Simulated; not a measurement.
# Cd3Mg3Pd3, r2SCAN: a self-consistent calculation at fixed positions

Program: an electronic-structure code (development build), plane waves with its own PAW datasets. The cell is a known structure type with other elements put in, then strained and with its atoms displaced. It was generated, and needn't be a real material.

## Input

Lengths are in Å, energies in eV and positions fractional. Keys for the starting density, mixing and convergence are left out.

```yaml
crystal:
  lattice:
    - [7.087293, 0.035752, 0.025179]
    - [-3.512684, 6.028925, -0.044435]
    - [0.012071, -0.017629, 3.384193]
  atoms:
    - { symbol: Cd, position: [0.245225, 0.000877, 0.967985] }
    - { symbol: Cd, position: [0.760944, 0.746771, 0.984893] }
    - { symbol: Cd, position: [0.991455, 0.241108, 0.071761] }
    - { symbol: Mg, position: [0.596385, 0.981041, 0.546974] }
    - { symbol: Mg, position: [0.437904, 0.419065, 0.453765] }
    - { symbol: Mg, position: [0.996058, 0.609053, 0.563753] }
    - { symbol: Pd, position: [0.327432, 0.627149, 0.9898] }
    - { symbol: Pd, position: [0.648676, 0.340502, 0.026737] }
    - { symbol: Pd, position: [0.990493, 0.98348, 0.533796] }
kpoints:
  mp_grid: { grid: [3, 3, 5], shift: [0.5, 0.0, 0.5] }
magnetization:
  spin_polarized: false
scf:
  occupations: { method: gaussian, width: 0.2187 }
  lower_state_search: "off"
hamiltonian:
  pseudopotentials: { kind: paw }
  xc: r2scan
basis:
  ecutwfc: 500
```

## Result

- Free energy: -51540.7948 eV per cell, -5726.7550 eV per atom (its zero depends on the PAW datasets)
- Energy extrapolated to zero smearing: -51540.7569 eV per cell
- Valence electrons: 144
- k-points at the start of the run: 23
- Spin: not polarised

Electrons near each atom are the smooth valence density's integral over a sphere (radii in Å: Cd 1.40, Mg 1.40, Pd 1.40). The spheres may overlap, only waves up to 11 Å⁻¹ are summed, and the values aren't ionic charges.

| Atom | Electrons |
|---|---|
| Cd 1 | 19.21 |
| Cd 2 | 19.42 |
| Cd 3 | 19.14 |
| Mg 4 | 9.03 |
| Mg 5 | 9.37 |
| Mg 6 | 9.14 |
| Pd 7 | 17.47 |
| Pd 8 | 17.56 |
| Pd 9 | 18.22 |

Long-wave Fourier components of the smooth valence density, as its integral over the cell times exp(-iG·r), in electrons:

| h k l | d, Å | Re | Im |
|---|---|---|---|
| 1 0 0 | 6.142 | 11.9 | 2.51 |
| 1 -1 0 | 6.087 | 19.3 | -2.97 |
| 0 1 0 | 6.046 | 8.72 | 1.93 |
| 2 -1 0 | 3.543 | 14.3 | 15.5 |
| 1 1 0 | 3.519 | 17.8 | -7.95 |
| 1 -2 0 | 3.489 | 11.7 | -16.1 |
| 0 0 1 | 3.384 | 33.4 | 2.29 |
| 2 0 0 | 3.071 | 2.92 | 1.11 |
| 2 -2 0 | 3.044 | -11.6 | -5.11 |
| 0 2 0 | 3.023 | 4.96 | -0.06 |
| 1 -1 1 | 2.972 | 4.42 | -2.22 |
| 0 1 -1 | 2.966 | 4.70 | -9.92 |
| 1 0 1 | 2.965 | -3.13 | -1.76 |
| 1 0 -1 | 2.963 | -6.71 | -2.90 |

This state isn't known to be the ground state.
